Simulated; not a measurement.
# GaSrGeH, PBE: a self-consistent calculation at fixed positions

Program: an electronic-structure code (development build), plane waves with its own PAW datasets. The cell is a known structure type with other elements put in, at an estimated volume. It was generated, and needn't be a real material.

## Input

Lengths are in Å, energies in eV and positions fractional. Keys for the starting density, mixing and convergence are left out.

```yaml
crystal:
  lattice:
    - [2.166547, 3.752565, 0.0]
    - [-2.166547, 3.752565, 0.0]
    - [0.0, 0.0, 5.217279]
  atoms:
    - { symbol: Ga, position: [0.6667, 0.6666, 0.5506] }
    - { symbol: Sr, position: [0.0, 0.0, 0.0] }
    - { symbol: Ge, position: [0.3333, 0.3334, 0.4463] }
    - { symbol: H, position: [0.6667, 0.6666, 0.883] }
kpoints:
  mp_grid: { grid: [5, 5, 4], shift: [0.0, 0.0, 0.0] }
magnetization:
  spin_polarized: false
scf:
  occupations: { method: fermi_dirac }
  lower_state_search: "off"
hamiltonian:
  pseudopotentials: { kind: paw }
  xc: pbe
basis:
  ecutwfc: 420
```

## Result

- Free energy: -11639.9029 eV per cell, -2909.9757 eV per atom (its zero depends on the PAW datasets)
- Energy extrapolated to zero smearing: -11639.8998 eV per cell
- Valence electrons: 38
- k-points at the start of the run: 33
- Spin: not polarised

Electrons near each atom are the smooth valence density's integral over a sphere (radii in Å: Ga 1.40, Sr 1.40, Ge 1.40, H 0.66). The spheres may overlap, only waves up to 11 Å⁻¹ are summed, and the values aren't ionic charges.

| Atom | Electrons |
|---|---|
| Ga 1 | 12.13 |
| Sr 2 | 7.97 |
| Ge 3 | 12.95 |
| H 4 | 0.67 |

Long-wave Fourier components of the smooth valence density, as its integral over the cell times exp(-iG·r), in electrons:

| h k l | d, Å | Re | Im |
|---|---|---|---|
| 0 0 1 | 5.217 | -14.2 | 0.08 |
| 0 1 0 | 3.753 | -5.21 | 0.00 |
| 1 1 0 | 3.753 | -5.19 | 0.00 |
| 1 0 0 | 3.753 | -5.19 | 0.00 |
| 0 1 1 | 3.046 | 7.64 | 0.89 |
| 0 1 -1 | 3.046 | 19.1 | 0.96 |
| 1 0 1 | 3.046 | 7.63 | 0.89 |
| 1 0 -1 | 3.046 | 19.1 | 0.96 |
| 1 1 1 | 3.046 | 19.1 | -0.96 |
| 1 1 -1 | 3.046 | 7.63 | -0.89 |
| 0 0 2 | 2.609 | 17.5 | 1.18 |
| 1 2 0 | 2.167 | 18.4 | 0.00 |
| 1 -1 0 | 2.167 | 18.4 | 0.00 |
| 2 1 0 | 2.167 | 18.4 | 0.00 |

This state isn't known to be the ground state.
